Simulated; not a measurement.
# OIn2Eu4, PBE +U: a self-consistent calculation at fixed positions

Program: an electronic-structure code (development build), plane waves with its own PAW datasets. The cell is a known structure type with other elements put in, at an estimated volume. It was generated, and needn't be a real material.

## Input

Lengths are in Å, energies in eV and positions fractional. Keys for the starting density, mixing and convergence are left out.

```yaml
crystal:
  lattice:
    - [0.0, 4.86863, 0.0]
    - [4.86863, 0.0, 0.0]
    - [2.434315, 2.434315, -8.22544]
  atoms:
    - { symbol: O, position: [0.5, 0.5, 0.0] }
    - { symbol: In, position: [0.1356, 0.1356, 0.7288] }
    - { symbol: In, position: [0.8644, 0.8644, 0.2712] }
    - { symbol: Eu, position: [0.3261, 0.3261, 0.3478], spin: 7.0 }
    - { symbol: Eu, position: [0.6739, 0.6739, 0.6522], spin: 7.0 }
    - { symbol: Eu, position: [0.5, 0.0, 0.0], spin: 7.0 }
    - { symbol: Eu, position: [0.0, 0.5, 0.0], spin: 7.0 }
kpoints:
  mp_grid: { grid: [4, 4, 3], shift: [0.0, 0.0, 0.0] }
magnetization:
  spin_polarized: true
scf:
  occupations: { method: fermi_dirac }
hamiltonian:
  pseudopotentials: { kind: paw }
  xc: pbe
  hubbard:
    projectors: all-electron-ortho-atomic
    sites:
      - { species: Eu, l: f, u_eff: 3.85 }
      - { species: O, l: p, u_eff: 6.17 }
    v: [{ species: [Eu, O], l: [f, p], v: 1.43, r_cut: 2.921 }]
basis:
  ecutwfc: 420
```

## Result

- Free energy: -46829.6741 eV per cell, -6689.9534 eV per atom (its zero depends on the PAW datasets)
- Energy extrapolated to zero smearing: -46829.5775 eV per cell
- Valence electrons: 100
- k-points at the start of the run: 17
- Spin: collinear
- Total spin moment of the cell: about 29.3 μB

Electrons near each atom are the smooth valence density's integral over a sphere (radii in Å: O 0.95, In 1.40, Eu 1.40). The spheres may overlap, only waves up to 11 Å⁻¹ are summed, and the values aren't ionic charges. The spin moments are the program's own, from other spheres that don't overlap.

| Atom | Electrons | Spin moment, μB |
|---|---|---|
| O 1 | 5.73 | -0.09 |
| In 2 | 11.55 | 0.12 |
| In 3 | 11.55 | 0.12 |
| Eu 4 | 14.82 | 6.88 |
| Eu 5 | 14.82 | 6.88 |
| Eu 6 | 14.95 | 6.66 |
| Eu 7 | 14.95 | 6.66 |

Long-wave Fourier components of the smooth valence density, as its integral over the cell times exp(-iG·r), in electrons:

| h k l | d, Å | Re | Im |
|---|---|---|---|
| 0 0 1 | 8.225 | 15.8 | 0.00 |
| 0 1 0 | 4.668 | -4.01 | 0.00 |
| 0 1 1 | 4.668 | -4.01 | 0.00 |
| 1 0 0 | 4.668 | -4.01 | 0.00 |
| 1 0 1 | 4.668 | -4.01 | 0.00 |
| 0 0 2 | 4.113 | 3.17 | 0.00 |
| 0 1 2 | 3.641 | 2.61 | 0.00 |
| 0 1 -1 | 3.641 | 2.61 | 0.00 |
| 1 0 2 | 3.641 | 2.61 | 0.00 |
| 1 0 -1 | 3.641 | 2.61 | 0.00 |
| 1 1 1 | 3.443 | 21.8 | 0.00 |
| 1 -1 0 | 3.443 | 21.8 | 0.00 |
| 1 1 0 | 3.176 | -29.5 | 0.00 |
| 1 1 2 | 3.176 | -29.5 | 0.00 |

This state isn't known to be the ground state.
